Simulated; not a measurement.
# Pb2Ca4Ir8, a composed functional: a self-consistent calculation at fixed positions

Program: an electronic-structure code (development build), plane waves with its own PAW datasets. The cell is a known structure type with other elements put in, at an estimated volume. It was generated, and needn't be a real material.

## Input

Lengths are in Å, energies in eV and positions fractional. Keys for the starting density, mixing and convergence are left out.

```yaml
crystal:
  lattice:
    - [6.30034153, 0.0, 0.0]
    - [0.0, 10.55026325, 0.0]
    - [0.0, 0.0, 3.64603131]
  atoms:
    - { symbol: Pb, position: [0.0, 0.0, 0.0] }
    - { symbol: Pb, position: [0.5, 0.5, 0.0] }
    - { symbol: Ca, position: [0.073, 0.3175, 0.5] }
    - { symbol: Ca, position: [0.927, 0.6825, 0.5] }
    - { symbol: Ca, position: [0.573, 0.1825, 0.5] }
    - { symbol: Ca, position: [0.427, 0.8175, 0.5] }
    - { symbol: Ir, position: [0.2379, 0.0492, 0.5] }
    - { symbol: Ir, position: [0.7621, 0.9508, 0.5] }
    - { symbol: Ir, position: [0.7379, 0.4508, 0.5] }
    - { symbol: Ir, position: [0.2621, 0.5492, 0.5] }
    - { symbol: Ir, position: [0.3611, 0.3009, 0.0] }
    - { symbol: Ir, position: [0.6389, 0.6991, 0.0] }
    - { symbol: Ir, position: [0.8611, 0.1991, 0.0] }
    - { symbol: Ir, position: [0.1389, 0.8009, 0.0] }
kpoints:
  mp_grid: { grid: [3, 2, 5], shift: [0.0, 0.0, 0.5] }
magnetization:
  spin_polarized: false
scf:
  occupations: { method: fermi_dirac, width: 0.0527 }
  lower_state_search: "off"
hamiltonian:
  pseudopotentials: { kind: paw }
  xc: { exchange: r2scan, correlation: pbe }
basis:
  ecutwfc: 500
```

## Result

- Free energy: -126675.2650 eV per cell, -9048.2332 eV per atom (its zero depends on the PAW datasets)
- Energy extrapolated to zero smearing: -126675.2263 eV per cell
- Valence electrons: 204
- k-points at the start of the run: 12
- Spin: not polarised

Electrons near each atom are the smooth valence density's integral over a sphere (radii in Å: Pb 1.40, Ca 1.40, Ir 1.40). The spheres may overlap, only waves up to 11 Å⁻¹ are summed, and the values aren't ionic charges.

| Atom | Electrons |
|---|---|
| Pb 1 | 13.42 |
| Pb 2 | 13.42 |
| Ca 3 | 9.22 |
| Ca 4 | 9.22 |
| Ca 5 | 9.22 |
| Ca 6 | 9.22 |
| Ir 7 | 16.25 |
| Ir 8 | 16.25 |
| Ir 9 | 16.25 |
| Ir 10 | 16.25 |
| Ir 11 | 16.37 |
| Ir 12 | 16.37 |
| Ir 13 | 16.37 |
| Ir 14 | 16.37 |

Long-wave Fourier components of the smooth valence density, as its integral over the cell times exp(-iG·r), in electrons:

| h k l | d, Å | Re | Im |
|---|---|---|---|
| 1 1 0 | 5.409 | 26.2 | 0.00 |
| 1 -1 0 | 5.409 | 26.2 | 0.00 |
| 0 2 0 | 5.275 | 1.59 | 0.00 |
| 1 2 0 | 4.045 | 3.43 | 0.00 |
| 1 -2 0 | 4.045 | -3.43 | 0.00 |
| 0 0 1 | 3.646 | -8.61 | 0.00 |
| 2 0 0 | 3.150 | -18.8 | 0.00 |
| 1 3 0 | 3.071 | 15.2 | 0.00 |
| 1 -3 0 | 3.071 | 15.2 | 0.00 |
| 1 1 1 | 3.023 | 28.7 | 0.00 |
| 1 1 -1 | 3.023 | 28.7 | 0.00 |
| 1 -1 1 | 3.023 | 28.7 | 0.00 |
| 1 -1 -1 | 3.023 | 28.7 | 0.00 |
| 2 1 0 | 3.018 | 19.5 | 0.00 |

This state isn't known to be the ground state.
